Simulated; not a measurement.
# Ca12Au, a composed functional: a self-consistent calculation at fixed positions

Program: an electronic-structure code (development build), plane waves with its own PAW datasets. The system is an isolated atom, molecule or cluster in a periodic box.

## Input

Lengths are in Å, energies in eV and positions fractional. Keys for the starting density, mixing and convergence are left out.

```yaml
crystal:
  lattice:
    - [13.782604, 0.0, 0.0]
    - [0.0, 13.782604, 0.0]
    - [0.0, 0.0, 13.782604]
  atoms:
    - { symbol: Ca, position: [0.326787311, 0.326787311, 0.5] }
    - { symbol: Ca, position: [0.326787311, 0.5, 0.326787311] }
    - { symbol: Ca, position: [0.326787311, 0.5, 0.673212689] }
    - { symbol: Ca, position: [0.326787311, 0.673212689, 0.5] }
    - { symbol: Ca, position: [0.5, 0.326787311, 0.326787311] }
    - { symbol: Ca, position: [0.5, 0.326787311, 0.673212689] }
    - { symbol: Ca, position: [0.673212689, 0.326787311, 0.5] }
    - { symbol: Ca, position: [0.5, 0.673212689, 0.326787311] }
    - { symbol: Ca, position: [0.673212689, 0.5, 0.326787311] }
    - { symbol: Au, position: [0.5, 0.5, 0.5] }
    - { symbol: Ca, position: [0.5, 0.673212689, 0.673212689] }
    - { symbol: Ca, position: [0.673212689, 0.5, 0.673212689] }
    - { symbol: Ca, position: [0.673212689, 0.673212689, 0.5] }
kpoints:
  mp_grid: { grid: [1, 1, 1], shift: [0.0, 0.0, 0.0] }
magnetization:
  spin_polarized: false
scf:
  occupations: { method: fermi_dirac, width: 0.027 }
  lower_state_search: "off"
hamiltonian:
  pseudopotentials: { kind: paw }
  xc: { exchange: r2scan, correlation: pbesol }
basis:
  ecutwfc: 500
```

## Result

- Free energy: -35064.8966 eV per cell, -2697.2997 eV per atom (its zero depends on the PAW datasets)
- Energy extrapolated to zero smearing: -35064.8600 eV per cell
- Valence electrons: 139
- k-points at the start of the run: 1
- Spin: not polarised

Electrons near each atom are the smooth valence density's integral over a sphere (radii in Å: Ca 1.40, Au 1.40). The spheres may overlap, only waves up to 11 Å⁻¹ are summed, and the values aren't ionic charges.

| Atom | Electrons |
|---|---|
| Ca 1 | 8.34 |
| Ca 2 | 8.34 |
| Ca 3 | 8.34 |
| Ca 4 | 8.34 |
| Ca 5 | 8.34 |
| Ca 6 | 8.34 |
| Ca 7 | 8.34 |
| Ca 8 | 8.34 |
| Ca 9 | 8.34 |
| Au 10 | 17.78 |
| Ca 11 | 8.34 |
| Ca 12 | 8.34 |
| Ca 13 | 8.34 |

Long-wave Fourier components of the smooth valence density, as its integral over the cell times exp(-iG·r), in electrons:

| h k l | d, Å | Re | Im |
|---|---|---|---|
| 0 0 1 | 13.783 | -92.8 | 0.00 |
| 0 1 0 | 13.783 | -92.8 | 0.00 |
| 1 0 0 | 13.783 | -92.8 | 0.00 |
| 0 1 1 | 9.746 | 60.7 | 0.00 |
| 0 1 -1 | 9.746 | 60.7 | 0.00 |
| 1 0 1 | 9.746 | 60.7 | 0.00 |
| 1 0 -1 | 9.746 | 60.7 | 0.00 |
| 1 1 0 | 9.746 | 60.7 | 0.00 |
| 1 -1 0 | 9.746 | 60.7 | 0.00 |
| 1 1 1 | 7.957 | -40.8 | 0.00 |
| 1 1 -1 | 7.957 | -40.8 | 0.00 |
| 1 -1 1 | 7.957 | -40.8 | 0.00 |
| 1 -1 -1 | 7.957 | -40.8 | 0.00 |
| 0 0 2 | 6.891 | 12.6 | 0.00 |

This state isn't known to be the ground state.
